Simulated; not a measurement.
# CoO3Ba, PBEsol +U with spin-orbit coupling: a self-consistent calculation at fixed positions

Program: an electronic-structure code (development build), plane waves with its own PAW datasets. The cell is a known structure type with other elements put in, at an estimated volume. It was generated, and needn't be a real material.

## Input

Lengths are in Å, energies in eV and positions fractional. Keys for the starting density, mixing and convergence are left out.

```yaml
crystal:
  lattice:
    - [3.88726128, 0.0, 0.0]
    - [0.0, 3.88726128, 0.0]
    - [0.0, 0.0, 3.88726128]
  atoms:
    - { symbol: Co, position: [0.0, 0.0, 0.0] }
    - { symbol: O, position: [0.5, 0.0, 0.0] }
    - { symbol: O, position: [0.0, 0.5, 0.0] }
    - { symbol: O, position: [0.0, 0.0, 0.5] }
    - { symbol: Ba, position: [0.5, 0.5, 0.5] }
kpoints:
  mp_grid: { grid: [5, 5, 5], shift: [0.5, 0.5, 0.5] }
magnetization:
  noncollinear: true
  spin_orbit: true
scf:
  occupations: { method: fermi_dirac, width: 0.0811 }
hamiltonian:
  pseudopotentials: { kind: paw_fr }
  xc: pbesol
  hubbard:
    projectors: all-electron-ortho-atomic
    sites: [{ species: Co, l: d, u_eff: 4.76 }]
basis:
  ecutwfc: 420
```

## Result

- Free energy: -12640.4253 eV per cell, -2528.0851 eV per atom (its zero depends on the PAW datasets)
- Energy extrapolated to zero smearing: -12640.3646 eV per cell
- Valence electrons: 45
- k-points at the start of the run: 10
- Spin: spinor wavefunctions, with every site's spin moment under 0.01 μB

Electrons near each atom are the smooth valence density's integral over a sphere (radii in Å: Co 1.39, O 0.95, Ba 1.40). The spheres may overlap, only waves up to 11 Å⁻¹ are summed, and the values aren't ionic charges.

| Atom | Electrons |
|---|---|
| Co 1 | 17.53 |
| O 2 | 5.60 |
| O 3 | 5.60 |
| O 4 | 5.60 |
| Ba 5 | 7.46 |

Eigenvalues of the Hubbard occupation matrices (spin and orbital together):

- Co 1 3d: 0.37 0.37 0.37 0.37 0.97 0.97 0.97 0.97 0.97 0.97

Long-wave Fourier components of the smooth valence density, as the integral over the cell of the density times exp(-iG·r), in electrons:

| h k l | d, Å | Re | Im |
|---|---|---|---|
| 0 0 1 | 3.887 | 13.7 | 0.00 |
| 0 1 0 | 3.887 | 13.7 | 0.00 |
| 1 0 0 | 3.887 | 13.7 | 0.00 |
| 0 1 1 | 2.749 | 10.5 | 0.00 |
| 0 1 -1 | 2.749 | 10.5 | 0.00 |
| 1 0 1 | 2.749 | 10.5 | 0.00 |
| 1 0 -1 | 2.749 | 10.5 | 0.00 |
| 1 1 0 | 2.749 | 10.5 | 0.00 |
| 1 -1 0 | 2.749 | 10.5 | 0.00 |
| 1 1 1 | 2.244 | -1.53 | 0.00 |
| 1 1 -1 | 2.244 | -1.53 | 0.00 |
| 1 -1 1 | 2.244 | -1.53 | 0.00 |
| 1 -1 -1 | 2.244 | -1.53 | 0.00 |
| 0 0 2 | 1.944 | 18.6 | 0.00 |

A later search on this cell and these settings reached a state 102 meV per atom lower, so the state above isn't the ground state.
